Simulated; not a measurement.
# Ti2Ge2Dy2, PBE: a self-consistent calculation at fixed positions

Program: an electronic-structure code (development build), plane waves with its own PAW datasets. The cell matches entry 1526898 of the Crystallography Open Database, at 1.000 times its volume per atom.

## Input

Lengths are in Å, energies in eV and positions fractional. Keys for the starting density, mixing and convergence are left out.

```yaml
crystal:
  lattice:
    - [4.033766, 0.0, 0.0]
    - [0.0, 4.033766, 0.0]
    - [0.0, 0.0, 7.60556]
  atoms:
    - { symbol: Ti, position: [0.75, 0.25, 0.0] }
    - { symbol: Ti, position: [0.25, 0.75, 0.0] }
    - { symbol: Ge, position: [0.25, 0.25, 0.259] }
    - { symbol: Ge, position: [0.75, 0.75, 0.741] }
    - { symbol: Dy, position: [0.25, 0.25, 0.656] }
    - { symbol: Dy, position: [0.75, 0.75, 0.344] }
kpoints:
  mp_grid: { grid: [5, 5, 3], shift: [0.5, 0.5, 0.0] }
magnetization:
  spin_polarized: false
scf:
  occupations: { method: fermi_dirac, width: 0.0148 }
  lower_state_search: "off"
hamiltonian:
  pseudopotentials: { kind: paw }
  xc: pbe
basis:
  ecutwfc: 420
```

## Result

- Free energy: -34795.5453 eV per cell, -5799.2575 eV per atom (its zero depends on the PAW datasets)
- Energy extrapolated to zero smearing: -34795.5105 eV per cell
- Valence electrons: 92
- k-points at the start of the run: 12
- Spin: not polarised

Electrons near each atom are the smooth valence density's integral over a sphere (radii in Å: Ti 1.40, Ge 1.40, Dy 1.40). The spheres may overlap, only waves up to 11 Å⁻¹ are summed, and the values aren't ionic charges.

| Atom | Electrons |
|---|---|
| Ti 1 | 10.85 |
| Ti 2 | 10.85 |
| Ge 3 | 13.11 |
| Ge 4 | 13.11 |
| Dy 5 | 17.92 |
| Dy 6 | 17.92 |

Long-wave Fourier components of the smooth valence density, as its integral over the cell times exp(-iG·r), in electrons:

| h k l | d, Å | Re | Im |
|---|---|---|---|
| 0 0 1 | 7.606 | 0.08 | 0.00 |
| 0 0 2 | 3.803 | -15.9 | 0.00 |
| 0 1 1 | 3.564 | 2.26 | 0.00 |
| 0 1 -1 | 3.564 | -2.26 | 0.00 |
| 1 0 1 | 3.564 | 2.26 | 0.00 |
| 1 0 -1 | 3.564 | -2.26 | 0.00 |
| 1 1 0 | 2.852 | -29.4 | 0.00 |
| 1 -1 0 | 2.852 | 29.4 | 0.00 |
| 0 1 2 | 2.767 | -19.8 | 0.00 |
| 0 1 -2 | 2.767 | 19.8 | 0.00 |
| 1 0 2 | 2.767 | -19.8 | 0.00 |
| 1 0 -2 | 2.767 | 19.8 | 0.00 |
| 1 1 1 | 2.671 | 27.1 | 0.00 |
| 1 1 -1 | 2.671 | 27.1 | 0.00 |

A later search on this cell and these settings reached a state 1.9 meV per atom lower, so the state above isn't the ground state.
